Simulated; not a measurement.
# CoN6C6H3, PBE: a self-consistent calculation at fixed positions

Program: an electronic-structure code (development build), plane waves with its own PAW datasets. The cell is strained, with displaced atoms. It was generated, and needn't be a real material.

## Input

Lengths are in Å, energies in eV and positions fractional. Keys for the starting density, mixing and convergence are left out.

```yaml
crystal:
  lattice:
    - [6.627363, 0.079488, 0.102134]
    - [-3.244843, 5.597586, -0.048431]
    - [0.091094, 0.002715, 5.932068]
  atoms:
    - { symbol: Co, position: [0.001767, 0.004784, 0.003113] }
    - { symbol: "N", position: [0.379487, 0.006922, 0.317098] }
    - { symbol: "N", position: [0.00082, 0.371424, 0.326109] }
    - { symbol: "N", position: [0.625133, 0.626261, 0.3165] }
    - { symbol: "N", position: [0.999204, 0.628268, 0.684579] }
    - { symbol: "N", position: [0.622743, 0.997386, 0.677366] }
    - { symbol: "N", position: [0.375873, 0.38058, 0.682009] }
    - { symbol: C, position: [0.240375, 0.006498, 0.195557] }
    - { symbol: C, position: [0.996737, 0.230733, 0.19954] }
    - { symbol: C, position: [0.761315, 0.763522, 0.192983] }
    - { symbol: C, position: [0.000381, 0.761159, 0.803995] }
    - { symbol: C, position: [0.763285, 0.002284, 0.802032] }
    - { symbol: C, position: [0.234121, 0.234193, 0.80687] }
    - { symbol: H, position: [0.502934, 0.001696, 0.493912] }
    - { symbol: H, position: [0.996775, 0.498941, 0.501072] }
    - { symbol: H, position: [0.494485, 0.49887, 0.495879] }
kpoints:
  mp_grid: { grid: [3, 3, 3], shift: [0.0, 0.0, 0.0] }
magnetization:
  spin_polarized: false
scf:
  occupations: { method: fermi_dirac }
  lower_state_search: "off"
hamiltonian:
  pseudopotentials: { kind: paw }
  xc: pbe
basis:
  ecutwfc: 420
```

## Result

- Free energy: -8977.6420 eV per cell, -561.1026 eV per atom (its zero depends on the PAW datasets)
- Energy extrapolated to zero smearing: -8977.6420 eV per cell
- Valence electrons: 74
- k-points at the start of the run: 14
- Spin: not polarised

Electrons near each atom are the smooth valence density's integral over a sphere (radii in Å: Co 1.39, N 1.02, C 1.06, H 0.66). The spheres may overlap, only waves up to 11 Å⁻¹ are summed, and the values aren't ionic charges.

| Atom | Electrons |
|---|---|
| Co 1 | 17.98 |
| N 2 | 5.28 |
| N 3 | 5.37 |
| N 4 | 5.37 |
| N 5 | 5.51 |
| N 6 | 5.26 |
| N 7 | 5.27 |
| C 8 | 4.45 |
| C 9 | 4.63 |
| C 10 | 4.61 |
| C 11 | 4.82 |
| C 12 | 4.40 |
| C 13 | 4.46 |
| H 14 | 0.58 |
| H 15 | 0.62 |
| H 16 | 0.61 |

Long-wave Fourier components of the smooth valence density, as the integral over the cell of the density times exp(-iG·r), in electrons:

| h k l | d, Å | Re | Im |
|---|---|---|---|
| 0 0 1 | 5.930 | 8.55 | -0.29 |
| 1 0 0 | 5.772 | 18.6 | -0.04 |
| 1 -1 0 | 5.651 | 18.9 | 0.48 |
| 0 1 0 | 5.636 | 18.8 | -0.62 |
| 1 0 1 | 4.193 | 18.7 | -0.18 |
| 1 -1 1 | 4.145 | 18.8 | -0.71 |
| 0 1 1 | 4.086 | 17.9 | -0.82 |
| 0 1 -1 | 4.085 | 19.0 | 0.43 |
| 1 0 -1 | 4.081 | 18.2 | -0.35 |
| 1 -1 -1 | 4.039 | 18.5 | 0.41 |
| 2 -1 0 | 3.312 | -1.34 | -0.05 |
| 1 1 0 | 3.303 | -1.60 | -0.50 |
| 1 -2 0 | 3.235 | -1.57 | 0.53 |
| 0 0 2 | 2.965 | -9.15 | -0.33 |

This state isn't known to be the ground state. Spin polarisation was switched off, and a magnetic state may lie much lower.
